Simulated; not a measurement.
# SrRb2O6, a composed functional: a self-consistent calculation at fixed positions

Program: an electronic-structure code (development build), plane waves with its own PAW datasets. The cell is a known structure type with other elements put in, at an estimated volume. It was generated, and needn't be a real material.

## Input

Lengths are in Å, energies in eV and positions fractional. Keys for the starting density, mixing and convergence are left out.

```yaml
crystal:
  lattice:
    - [2.920377, 5.05824, 0.0]
    - [-2.920377, 5.05824, 0.0]
    - [0.0, 0.0, 5.629286]
  atoms:
    - { symbol: Sr, position: [0.0, 0.0, 0.0] }
    - { symbol: Rb, position: [0.33333, 0.33334, 0.5] }
    - { symbol: Rb, position: [0.66667, 0.66666, 0.5] }
    - { symbol: O, position: [0.6278, 0.3722, 0.2764] }
    - { symbol: O, position: [0.0, 0.6278, 0.2764] }
    - { symbol: O, position: [0.3722, 0.0, 0.2764] }
    - { symbol: O, position: [0.0, 0.3722, 0.7236] }
    - { symbol: O, position: [0.3722, 0.6278, 0.7236] }
    - { symbol: O, position: [0.6278, 0.0, 0.7236] }
kpoints:
  mp_grid: { grid: [4, 4, 3], shift: [0.0, 0.0, 0.5] }
magnetization:
  spin_polarized: false
scf:
  occupations: { method: fermi_dirac }
  lower_state_search: "off"
hamiltonian:
  pseudopotentials: { kind: paw }
  xc: { exchange: { rpbe: 0.47, rpw86: 0.53 }, correlation: vwn5 }
basis:
  ecutwfc: 420
```

## Result

- Free energy: -13732.0202 eV per cell, -1525.7800 eV per atom (its zero depends on the PAW datasets)
- Energy extrapolated to zero smearing: -13731.7752 eV per cell
- Valence electrons: 64
- k-points at the start of the run: 9
- Spin: not polarised

Electrons near each atom are the smooth valence density's integral over a sphere (radii in Å: Sr 1.40, Rb 1.40, O 0.95). The spheres may overlap, only waves up to 11 Å⁻¹ are summed, and the values aren't ionic charges.

| Atom | Electrons |
|---|---|
| Sr 1 | 7.94 |
| Rb 2 | 7.81 |
| Rb 3 | 7.81 |
| O 4 | 5.41 |
| O 5 | 5.41 |
| O 6 | 5.41 |
| O 7 | 5.41 |
| O 8 | 5.41 |
| O 9 | 5.41 |

Long-wave Fourier components of the smooth valence density, as its integral over the cell times exp(-iG·r), in electrons:

| h k l | d, Å | Re | Im |
|---|---|---|---|
| 0 0 1 | 5.629 | -11.8 | 0.00 |
| 0 1 0 | 5.058 | -3.67 | 0.00 |
| 1 0 0 | 5.058 | -3.67 | 0.00 |
| 1 1 0 | 5.058 | -3.67 | 0.00 |
| 0 1 1 | 3.763 | 11.6 | 0.00 |
| 0 1 -1 | 3.763 | 11.6 | 0.00 |
| 1 0 1 | 3.763 | 11.6 | 0.00 |
| 1 0 -1 | 3.763 | 11.6 | 0.00 |
| 1 1 1 | 3.763 | 11.6 | 0.00 |
| 1 1 -1 | 3.763 | 11.6 | 0.00 |
| 1 -1 0 | 2.920 | -0.02 | 0.00 |
| 1 2 0 | 2.920 | -0.02 | 0.00 |
| 2 1 0 | 2.920 | -0.02 | 0.00 |
| 0 0 2 | 2.815 | -12.1 | 0.00 |

This state isn't known to be the ground state.
